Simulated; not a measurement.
# FeCl2, r2SCANh: a self-consistent calculation at fixed positions

Program: an electronic-structure code (development build), plane waves with its own PAW datasets. The cell matches entry 9016549 of the Crystallography Open Database, at 0.980 times its volume per atom.

## Input

Lengths are in Å, energies in eV and positions fractional. Keys for the starting density, mixing and convergence are left out.

```yaml
crystal:
  lattice:
    - [1.780689, 3.084243, 0.0]
    - [-1.780689, 3.084243, 0.0]
    - [0.0, 0.0, 5.697213]
  atoms:
    - { symbol: Fe, position: [0.0, 0.0, 0.0], spin: 4.0 }
    - { symbol: Cl, position: [0.33333, 0.33334, 0.2393] }
    - { symbol: Cl, position: [0.66667, 0.66666, 0.7607] }
kpoints:
  mp_grid: { grid: [4, 4, 2], shift: [0, 0, 0] }
magnetization:
  spin_polarized: true
scf:
  occupations: { method: cold, width: 0.0128 }
hamiltonian:
  pseudopotentials: { kind: paw }
  xc: r2scanh
basis:
  ecutwfc: 500
```

## Result

The hybrid ran on the mesh above. Its free energy and density were then corrected to a 6×6×3 mesh, by adding the change that an r2SCAN run showed between the two meshes.

- Free energy: -6655.6487 eV per cell, -2218.5496 eV per atom (its zero depends on the PAW datasets)
- Valence electrons: 30
- Spin: collinear
- Total spin moment of the cell: about 4.0 μB

Electrons near each atom are the smooth valence density's integral over a sphere (radii in Å: Fe 1.40, Cl 1.28). The spheres may overlap, only waves up to 11 Å⁻¹ are summed, and the values aren't ionic charges. The spin moments are the program's own, from other spheres that don't overlap.

| Atom | Electrons | Spin moment, μB |
|---|---|---|
| Fe 1 | 15.10 | 3.60 |
| Cl 2 | 6.30 | 0.12 |
| Cl 3 | 6.30 | 0.12 |

Long-wave Fourier components of the smooth valence density, as the integral over the cell of the density times exp(-iG·r), in electrons:

| h k l | d, Å | Re | Im |
|---|---|---|---|
| 0 0 1 | 5.697 | 14.9 | 0.00 |
| 0 1 0 | 3.084 | 7.76 | 0.00 |
| 1 1 0 | 3.084 | 7.76 | 0.00 |
| 1 0 0 | 3.084 | 7.81 | 0.00 |
| 0 0 2 | 2.849 | 4.65 | 0.00 |
| 0 1 1 | 2.712 | 5.21 | 0.00 |
| 0 1 -1 | 2.712 | 15.6 | 0.00 |
| 1 0 1 | 2.712 | 5.34 | 0.00 |
| 1 0 -1 | 2.712 | 15.5 | 0.00 |
| 1 1 1 | 2.712 | 15.6 | 0.00 |
| 1 1 -1 | 2.712 | 5.21 | 0.00 |
| 0 1 2 | 2.093 | 9.93 | 0.00 |
| 0 1 -2 | 2.093 | 11.0 | 0.00 |
| 1 1 2 | 2.093 | 11.0 | 0.00 |

This state isn't known to be the ground state. The atoms' spin moments are those before the correction to the finer mesh.
